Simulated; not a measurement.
# Hg2Cs4S4, PBE: a self-consistent calculation at fixed positions

Program: an electronic-structure code (development build), plane waves with its own PAW datasets. The cell is a known structure type with other elements put in, at an estimated volume. It was generated, and needn't be a real material.

## Input

Lengths are in Å, energies in eV and positions fractional. Keys for the starting density, mixing and convergence are left out.

```yaml
crystal:
  lattice:
    - [7.995034, 0.0, 0.0]
    - [0.0, 10.090569, 0.0]
    - [0.0, 0.0, 4.601914]
  atoms:
    - { symbol: Hg, position: [0.5, 0.5, 0.0] }
    - { symbol: Hg, position: [0.0, 0.0, 0.0] }
    - { symbol: Cs, position: [0.39222, 0.83311, 0.5] }
    - { symbol: Cs, position: [0.60778, 0.16689, 0.5] }
    - { symbol: Cs, position: [0.89222, 0.66689, 0.5] }
    - { symbol: Cs, position: [0.10778, 0.33311, 0.5] }
    - { symbol: S, position: [0.23025, 0.59445, 0.0] }
    - { symbol: S, position: [0.76975, 0.40555, 0.0] }
    - { symbol: S, position: [0.73025, 0.90555, 0.0] }
    - { symbol: S, position: [0.26975, 0.09445, 0.0] }
kpoints:
  mp_grid: { grid: [3, 2, 4], shift: [0.0, 0.5, 0.5] }
magnetization:
  spin_polarized: false
scf:
  occupations: { method: fermi_dirac }
  lower_state_search: "off"
hamiltonian:
  pseudopotentials: { kind: paw }
  xc: pbe
basis:
  ecutwfc: 420
```

## Result

- Free energy: -53926.9151 eV per cell, -5392.6915 eV per atom (its zero depends on the PAW datasets)
- Energy extrapolated to zero smearing: -53926.9151 eV per cell
- Valence electrons: 100
- k-points at the start of the run: 4
- Spin: not polarised

Electrons near each atom are the smooth valence density's integral over a sphere (radii in Å: Hg 1.40, Cs 1.40, S 1.32). The spheres may overlap, only waves up to 11 Å⁻¹ are summed, and the values aren't ionic charges.

| Atom | Electrons |
|---|---|
| Hg 1 | 18.67 |
| Hg 2 | 18.67 |
| Cs 3 | 6.69 |
| Cs 4 | 6.69 |
| Cs 5 | 6.69 |
| Cs 6 | 6.69 |
| S 7 | 5.28 |
| S 8 | 5.28 |
| S 9 | 5.28 |
| S 10 | 5.28 |

Long-wave Fourier components of the smooth valence density, as its integral over the cell times exp(-iG·r), in electrons:

| h k l | d, Å | Re | Im |
|---|---|---|---|
| 1 1 0 | 6.266 | 22.7 | 0.00 |
| 1 -1 0 | 6.266 | 22.7 | 0.00 |
| 0 2 0 | 5.045 | 28.6 | 0.00 |
| 0 0 1 | 4.602 | 28.1 | 0.00 |
| 1 2 0 | 4.267 | -4.60 | 0.00 |
| 1 -2 0 | 4.267 | 4.60 | 0.00 |
| 2 0 0 | 3.998 | 18.5 | 0.00 |
| 2 1 0 | 3.716 | -12.8 | 0.00 |
| 2 -1 0 | 3.716 | 12.8 | 0.00 |
| 1 1 1 | 3.709 | 34.1 | 0.00 |
| 1 1 -1 | 3.709 | 34.1 | 0.00 |
| 1 -1 1 | 3.709 | 34.1 | 0.00 |
| 1 -1 -1 | 3.709 | 34.1 | 0.00 |
| 0 2 1 | 3.400 | 39.7 | 0.00 |

This state isn't known to be the ground state.
